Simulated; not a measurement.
# Nb2Cu4S8K2, RPBE +U: a self-consistent calculation at fixed positions

Program: an electronic-structure code (development build), plane waves with its own PAW datasets. The cell is a known structure type with other elements put in, at an estimated volume. It was generated, and needn't be a real material.

## Input

Lengths are in Å, energies in eV and positions fractional. Keys for the starting density, mixing and convergence are left out.

```yaml
crystal:
  lattice:
    - [-7.389827, 0.0, 0.0]
    - [0.0, 0.0, 5.473982]
    - [0.0, 9.081899, 2.736991]
  atoms:
    - { symbol: Nb, position: [0.75, 0.38882, 0.22198] }
    - { symbol: Nb, position: [0.25, 0.6108, 0.77802] }
    - { symbol: Cu, position: [0.0, 0.47897, 0.0] }
    - { symbol: Cu, position: [0.5, 0.47897, 0.0] }
    - { symbol: S, position: [0.75, 0.74251, 0.00736] }
    - { symbol: S, position: [0.25, 0.74987, 0.99264] }
    - { symbol: K, position: [0.75, 0.92936, 0.63428] }
    - { symbol: K, position: [0.25, 0.56364, 0.36572] }
    - { symbol: S, position: [0.75, 0.53668, 0.42704] }
    - { symbol: S, position: [0.25, 0.96372, 0.57296] }
    - { symbol: Cu, position: [0.75, 0.89225, 0.2155] }
    - { symbol: Cu, position: [0.25, 0.10775, 0.7845] }
    - { symbol: S, position: [0.00761, 0.14145, 0.21846] }
    - { symbol: S, position: [0.99239, 0.35991, 0.78154] }
    - { symbol: S, position: [0.49239, 0.14145, 0.21846] }
    - { symbol: S, position: [0.50761, 0.35991, 0.78154] }
kpoints:
  mp_grid: { grid: [3, 4, 2], shift: [0.0, 0.0, 0.0] }
magnetization:
  spin_polarized: false
scf:
  occupations: { method: fermi_dirac }
  lower_state_search: "off"
hamiltonian:
  pseudopotentials: { kind: paw }
  xc: rpbe
  hubbard:
    projectors: all-electron-ortho-atomic
    sites:
      - { species: Cu, l: d, u_eff: 4.0 }
      - { species: Nb, l: d, u_eff: 2.0 }
basis:
  ecutwfc: 420
```

## Result

- Free energy: -45975.1652 eV per cell, -2873.4478 eV per atom (its zero depends on the PAW datasets)
- Energy extrapolated to zero smearing: -45975.1651 eV per cell
- Valence electrons: 168
- k-points at the start of the run: 12
- Spin: not polarised

Electrons near each atom are the smooth valence density's integral over a sphere (radii in Å: Nb 1.40, Cu 1.40, S 1.32, K 1.40). The spheres may overlap, only waves up to 11 Å⁻¹ are summed, and the values aren't ionic charges.

| Atom | Electrons |
|---|---|
| Nb 1 | 11.60 |
| Nb 2 | 11.60 |
| Cu 3 | 18.82 |
| Cu 4 | 18.82 |
| S 5 | 5.46 |
| S 6 | 5.46 |
| K 7 | 7.79 |
| K 8 | 7.79 |
| S 9 | 5.40 |
| S 10 | 5.40 |
| Cu 11 | 18.80 |
| Cu 12 | 18.80 |
| S 13 | 5.42 |
| S 14 | 5.42 |
| S 15 | 5.42 |
| S 16 | 5.42 |

Eigenvalues of the Hubbard occupation matrices (for one spin):

- Nb 1 4d: 0.38 0.40 0.41 0.43 0.43
- Nb 2 4d: 0.38 0.40 0.41 0.43 0.43
- Cu 3 3d: 0.96 0.97 0.99 0.99 0.99
- Cu 4 3d: 0.96 0.97 0.99 0.99 0.99
- Cu 11 3d: 0.96 0.97 0.99 0.99 0.99
- Cu 12 3d: 0.96 0.97 0.99 0.99 0.99

Long-wave Fourier components of the smooth valence density, as its integral over the cell times exp(-iG·r), in electrons:

| h k l | d, Å | Re | Im |
|---|---|---|---|
| 0 0 1 | 9.082 | 43.3 | 0.00 |
| 1 0 1 | 5.732 | 47.8 | 0.00 |
| 1 0 -1 | 5.732 | -47.8 | 0.00 |
| 0 1 0 | 5.241 | -23.2 | -1.82 |
| 0 1 1 | 5.241 | -23.2 | -1.82 |
| 0 0 2 | 4.541 | -18.1 | 0.00 |
| 1 1 0 | 4.275 | -9.26 | 3.06 |
| 1 1 1 | 4.275 | 9.26 | -3.06 |
| 1 -1 0 | 4.275 | 9.26 | 3.06 |
| 1 -1 -1 | 4.275 | -9.26 | -3.06 |
| 0 1 2 | 4.061 | -37.7 | -6.19 |
| 0 1 -1 | 4.061 | -37.7 | -6.19 |
| 1 0 2 | 3.869 | 25.9 | 0.00 |
| 1 0 -2 | 3.869 | -25.9 | 0.00 |

This state isn't known to be the ground state.
